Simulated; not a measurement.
# Pb2Cl2Ir2, revPBE: a self-consistent calculation at fixed positions

Program: an electronic-structure code (development build), plane waves with its own PAW datasets. The cell is a known structure type with other elements put in, then strained and with its atoms displaced. It was generated, and needn't be a real material.

## Input

Lengths are in Å, energies in eV and positions fractional. Keys for the starting density, mixing and convergence are left out.

```yaml
crystal:
  lattice:
    - [4.179488, -0.012499, 0.030799]
    - [-0.012499, 4.228694, -0.024062]
    - [0.054294, -0.042417, 7.577109]
  atoms:
    - { symbol: Pb, position: [0.997675, 0.494703, 0.198128] }
    - { symbol: Pb, position: [0.488018, 0.935935, 0.823136] }
    - { symbol: Cl, position: [0.99144, 0.516711, 0.6576] }
    - { symbol: Cl, position: [0.445838, 0.958275, 0.351269] }
    - { symbol: Ir, position: [0.474262, 0.457423, 0.999258] }
    - { symbol: Ir, position: [0.033626, 0.999422, 0.999814] }
kpoints:
  mp_grid: { grid: [4, 4, 3], shift: [0.0, 0.5, 0.5] }
magnetization:
  spin_polarized: false
scf:
  occupations: { method: gaussian, width: 0.147 }
  lower_state_search: "off"
hamiltonian:
  pseudopotentials: { kind: paw }
  xc: revpbe
basis:
  ecutwfc: 420
```

## Result

- Free energy: -49884.1604 eV per cell, -8314.0267 eV per atom (its zero depends on the PAW datasets)
- Energy extrapolated to zero smearing: -49884.1507 eV per cell
- Valence electrons: 76
- k-points at the start of the run: 24
- Spin: not polarised

Electrons near each atom are the smooth valence density's integral over a sphere (radii in Å: Pb 1.40, Cl 1.28, Ir 1.40). The spheres may overlap, only waves up to 11 Å⁻¹ are summed, and the values aren't ionic charges.

| Atom | Electrons |
|---|---|
| Pb 1 | 12.27 |
| Pb 2 | 12.51 |
| Cl 3 | 6.14 |
| Cl 4 | 6.15 |
| Ir 5 | 16.29 |
| Ir 6 | 16.32 |

Long-wave Fourier components of the smooth valence density, as its integral over the cell times exp(-iG·r), in electrons:

| h k l | d, Å | Re | Im |
|---|---|---|---|
| 0 0 1 | 7.576 | 33.3 | -0.34 |
| 0 1 0 | 4.228 | -0.47 | 1.98 |
| 1 0 0 | 4.179 | 0.20 | -6.74 |
| 0 0 2 | 3.788 | 8.24 | 2.06 |
| 0 1 -1 | 3.710 | 3.94 | -11.2 |
| 1 0 1 | 3.682 | -1.81 | -13.2 |
| 0 1 1 | 3.675 | -1.76 | 5.95 |
| 1 0 -1 | 3.637 | -0.49 | 5.30 |
| 1 -1 0 | 2.981 | -1.66 | -1.49 |
| 1 1 0 | 2.964 | -1.43 | -3.45 |
| 0 1 -2 | 2.837 | 5.19 | -19.7 |
| 1 0 2 | 2.827 | -0.11 | -18.9 |
| 0 1 2 | 2.806 | -0.44 | 10.9 |
| 1 -1 1 | 2.791 | 15.1 | -0.80 |

This state isn't known to be the ground state.
